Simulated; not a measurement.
# VO2Li, PBE: a self-consistent calculation at fixed positions

Program: an electronic-structure code (development build), plane waves with its own PAW datasets. The cell is strained, with displaced atoms. It was generated, and needn't be a real material.

## Input

Lengths are in Å, energies in eV and positions fractional. Keys for the starting density, mixing and convergence are left out.

```yaml
crystal:
  lattice:
    - [2.884607, 0.099283, 0.022637]
    - [-1.356322, 2.431376, -0.062633]
    - [-1.374354, 0.674523, 4.883488]
  atoms:
    - { symbol: V, position: [0.497495, 0.517119, 0.500569] }
    - { symbol: O, position: [0.245103, 0.753599, 0.734029] }
    - { symbol: O, position: [0.765336, 0.243336, 0.272299] }
    - { symbol: Li, position: [0.002251, 0.02109, 0.00257] }
kpoints:
  mp_grid: { grid: [7, 7, 4], shift: [0.5, 0.5, 0.0] }
magnetization:
  spin_polarized: false
scf:
  occupations: { method: fermi_dirac }
  lower_state_search: "off"
hamiltonian:
  pseudopotentials: { kind: paw }
  xc: pbe
basis:
  ecutwfc: 420
```

## Result

- Free energy: -4255.7332 eV per cell, -1063.9333 eV per atom (its zero depends on the PAW datasets)
- Energy extrapolated to zero smearing: -4255.6917 eV per cell
- Valence electrons: 28
- k-points at the start of the run: 99
- Spin: not polarised

Electrons near each atom are the smooth valence density's integral over a sphere (radii in Å: V 1.40, O 0.95, Li 1.40). The spheres may overlap, only waves up to 11 Å⁻¹ are summed, and the values aren't ionic charges.

| Atom | Electrons |
|---|---|
| V 1 | 13.11 |
| O 2 | 5.76 |
| O 3 | 5.76 |
| Li 4 | 3.38 |

Long-wave Fourier components of the smooth valence density, as its integral over the cell times exp(-iG·r), in electrons:

| h k l | d, Å | Re | Im |
|---|---|---|---|
| 0 0 1 | 4.908 | -9.58 | 0.03 |
| 1 0 0 | 2.527 | -5.07 | -0.16 |
| 0 1 0 | 2.458 | -5.12 | 0.54 |
| 0 0 2 | 2.454 | 1.27 | 0.20 |
| 1 0 -1 | 2.429 | 1.08 | 0.24 |
| 1 -1 -1 | 2.371 | -4.98 | -0.65 |
| 1 -1 0 | 2.321 | 1.06 | 1.34 |
| 0 1 1 | 2.316 | 1.05 | -0.92 |
| 1 0 1 | 2.100 | 14.0 | -0.31 |
| 0 1 -1 | 2.095 | 13.9 | -0.62 |
| 1 -1 -2 | 1.988 | 13.0 | 0.94 |
| 1 0 -2 | 1.941 | -3.06 | -0.10 |
| 1 -1 1 | 1.902 | -2.71 | -0.57 |
| 0 1 2 | 1.856 | -2.65 | 0.33 |

This state isn't known to be the ground state.
